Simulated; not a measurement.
# C, a composed functional: a self-consistent calculation at fixed positions

Program: an electronic-structure code (development build), plane waves with its own PAW datasets. The system is an isolated atom, molecule or cluster in a periodic box.

## Input

Lengths are in Å, energies in eV and positions fractional. Keys for the starting density, mixing and convergence are left out.

```yaml
crystal:
  lattice:
    - [11.74706, 0.0, 0.0]
    - [0.0, 9.98859, 0.0]
    - [0.0, 0.0, 10.889926]
  atoms:
    - { symbol: C, position: [0.550314, 0.733703, 0.024261] }
kpoints:
  mp_grid: { grid: [1, 1, 1], shift: [0.0, 0.0, 0.0] }
magnetization:
  spin_polarized: false
scf:
  occupations: { method: methfessel_paxton, width: 0.0698 }
  lower_state_search: "off"
hamiltonian:
  pseudopotentials: { kind: paw }
  xc: { exchange: b88, correlation: pbe }
basis:
  ecutwfc: 420
```

## Result

- Free energy: -242.6433 eV per cell, -242.6433 eV per atom (its zero depends on the PAW datasets)
- Energy extrapolated to zero smearing: -242.6302 eV per cell
- Valence electrons: 4
- k-points at the start of the run: 1
- Spin: not polarised

Electrons near each atom are the smooth valence density's integral over a sphere (radii in Å: C 1.06). The spheres may overlap, only waves up to 11 Å⁻¹ are summed, and the values aren't ionic charges.

| Atom | Electrons |
|---|---|
| C 1 | 2.87 |

Long-wave Fourier components of the smooth valence density, as its integral over the cell times exp(-iG·r), in electrons:

| h k l | d, Å | Re | Im |
|---|---|---|---|
| 1 0 0 | 11.747 | -3.62 | 1.19 |
| 0 0 1 | 10.890 | 3.74 | -0.57 |
| 0 1 0 | 9.989 | -0.38 | 3.73 |
| 1 0 1 | 7.986 | -3.23 | 1.63 |
| 1 0 -1 | 7.986 | -3.57 | 0.59 |
| 1 1 0 | 7.610 | -0.76 | -3.50 |
| 1 -1 0 | 7.610 | 1.45 | 3.27 |
| 0 1 1 | 7.361 | 0.18 | 3.55 |
| 0 1 -1 | 7.361 | -0.90 | 3.44 |
| 1 1 1 | 6.238 | -1.22 | -3.17 |
| 1 1 -1 | 6.238 | -0.21 | -3.39 |
| 1 -1 1 | 6.238 | 1.84 | 2.86 |
| 1 -1 -1 | 6.238 | 0.89 | 3.28 |
| 2 0 0 | 5.873 | 2.68 | -1.97 |

This state isn't known to be the ground state.
